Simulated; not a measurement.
# Se2ErCs, PBE: a self-consistent calculation at fixed positions

Program: an electronic-structure code (development build), plane waves with its own PAW datasets. The cell is a known structure type with other elements put in, then strained and with its atoms displaced. It was generated, and needn't be a real material.

## Input

Lengths are in Å, energies in eV and positions fractional. Keys for the starting density, mixing and convergence are left out.

```yaml
crystal:
  lattice:
    - [2.172898, 3.61174, -0.039623]
    - [-2.216738, 3.637051, -0.074478]
    - [-2.139481, 1.102384, 7.827979]
  atoms:
    - { symbol: Se, position: [0.223784, 0.550882, 0.719483] }
    - { symbol: Se, position: [0.785274, 0.470941, 0.312042] }
    - { symbol: Er, position: [0.488047, 0.010955, 0.505819], spin: 3.0 }
    - { symbol: Cs, position: [0.968794, 0.02398, 0.000518] }
kpoints:
  mp_grid: { grid: [5, 5, 3], shift: [0.5, 0.5, 0.0] }
magnetization:
  spin_polarized: true
scf:
  occupations: { method: methfessel_paxton, width: 0.0245 }
hamiltonian:
  pseudopotentials: { kind: paw }
  xc: pbe
basis:
  ecutwfc: 420
```

## Result

- Free energy: -28702.3333 eV per cell, -7175.5833 eV per atom (its zero depends on the PAW datasets)
- Energy extrapolated to zero smearing: -28702.3333 eV per cell
- Valence electrons: 63
- k-points at the start of the run: 38
- Spin: collinear
- Total spin moment of the cell: about 3.0 μB

Electrons near each atom are the smooth valence density's integral over a sphere (radii in Å: Se 1.40, Er 1.40, Cs 1.40). The spheres may overlap, only waves up to 11 Å⁻¹ are summed, and the values aren't ionic charges. The spin moments are the program's own, from other spheres that don't overlap.

| Atom | Electrons | Spin moment, μB |
|---|---|---|
| Se 1 | 15.07 | 0.08 |
| Se 2 | 15.09 | 0.07 |
| Er 3 | 19.75 | 2.75 |
| Cs 4 | 6.73 | 0.01 |

Long-wave Fourier components of the smooth valence density, as the integral over the cell of the density times exp(-iG·r), in electrons:

| h k l | d, Å | Re | Im |
|---|---|---|---|
| 0 0 1 | 7.861 | -21.4 | 1.58 |
| 0 0 2 | 3.930 | 0.34 | 2.93 |
| 0 1 1 | 3.709 | -10.9 | 0.88 |
| 1 0 0 | 3.688 | -7.16 | -0.52 |
| 0 1 0 | 3.625 | -3.58 | -0.10 |
| 1 1 0 | 3.598 | -10.4 | -0.06 |
| 1 0 -1 | 3.563 | -4.33 | 0.88 |
| 1 1 1 | 3.434 | -3.25 | 4.20 |
| 1 0 1 | 3.152 | 37.9 | -1.35 |
| 0 1 2 | 3.136 | 38.5 | -8.24 |
| 1 1 -1 | 3.130 | 39.2 | 0.84 |
| 0 1 -1 | 2.990 | -0.17 | 0.38 |
| 1 0 -2 | 2.932 | -3.20 | -0.14 |
| 1 1 2 | 2.832 | -1.18 | -2.05 |

This state isn't known to be the ground state. An open f shell has many self-consistent states, and a run often ends in a higher one.
